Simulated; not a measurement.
# CY, PBE: a self-consistent calculation at fixed positions

Program: an electronic-structure code (development build), plane waves with its own PAW datasets. The cell is a known structure type with other elements put in, at an estimated volume. It was generated, and needn't be a real material.

## Input

Lengths are in Å, energies in eV and positions fractional. Keys for the starting density, mixing and convergence are left out.

```yaml
crystal:
  lattice:
    - [3.209871, 0.0, 0.0]
    - [0.0, 3.209871, 0.0]
    - [0.0, 0.0, 3.209871]
  atoms:
    - { symbol: C, position: [0.0, 0.0, 0.0] }
    - { symbol: "Y", position: [0.5, 0.5, 0.5] }
kpoints:
  mp_grid: { grid: [6, 6, 6], shift: [0.5, 0.5, 0.5] }
magnetization:
  spin_polarized: false
scf:
  occupations: { method: fermi_dirac, width: 0.0135 }
  lower_state_search: "off"
hamiltonian:
  pseudopotentials: { kind: paw }
  xc: pbe
basis:
  ecutwfc: 420
```

## Result

- Free energy: -4098.3895 eV per cell, -2049.1948 eV per atom (its zero depends on the PAW datasets)
- Energy extrapolated to zero smearing: -4098.3873 eV per cell
- Valence electrons: 15
- k-points at the start of the run: 10
- Spin: not polarised

Electrons near each atom are the smooth valence density's integral over a sphere (radii in Å: C 1.06, Y 1.40). The spheres may overlap, only waves up to 11 Å⁻¹ are summed, and the values aren't ionic charges.

| Atom | Electrons |
|---|---|
| C 1 | 3.40 |
| Y 2 | 8.90 |

Long-wave Fourier components of the smooth valence density, as its integral over the cell times exp(-iG·r), in electrons:

| h k l | d, Å | Re | Im |
|---|---|---|---|
| 0 0 1 | 3.210 | -3.06 | 0.00 |
| 0 1 0 | 3.210 | -3.06 | 0.00 |
| 1 0 0 | 3.210 | -3.06 | 0.00 |
| 0 1 1 | 2.270 | 5.07 | 0.00 |
| 0 1 -1 | 2.270 | 5.07 | 0.00 |
| 1 0 1 | 2.270 | 5.07 | 0.00 |
| 1 0 -1 | 2.270 | 5.07 | 0.00 |
| 1 1 0 | 2.270 | 5.07 | 0.00 |
| 1 -1 0 | 2.270 | 5.07 | 0.00 |
| 1 1 1 | 1.853 | -1.65 | 0.00 |
| 1 1 -1 | 1.853 | -1.65 | 0.00 |
| 1 -1 1 | 1.853 | -1.65 | 0.00 |
| 1 -1 -1 | 1.853 | -1.65 | 0.00 |
| 0 0 2 | 1.605 | 2.07 | 0.00 |

This state isn't known to be the ground state.
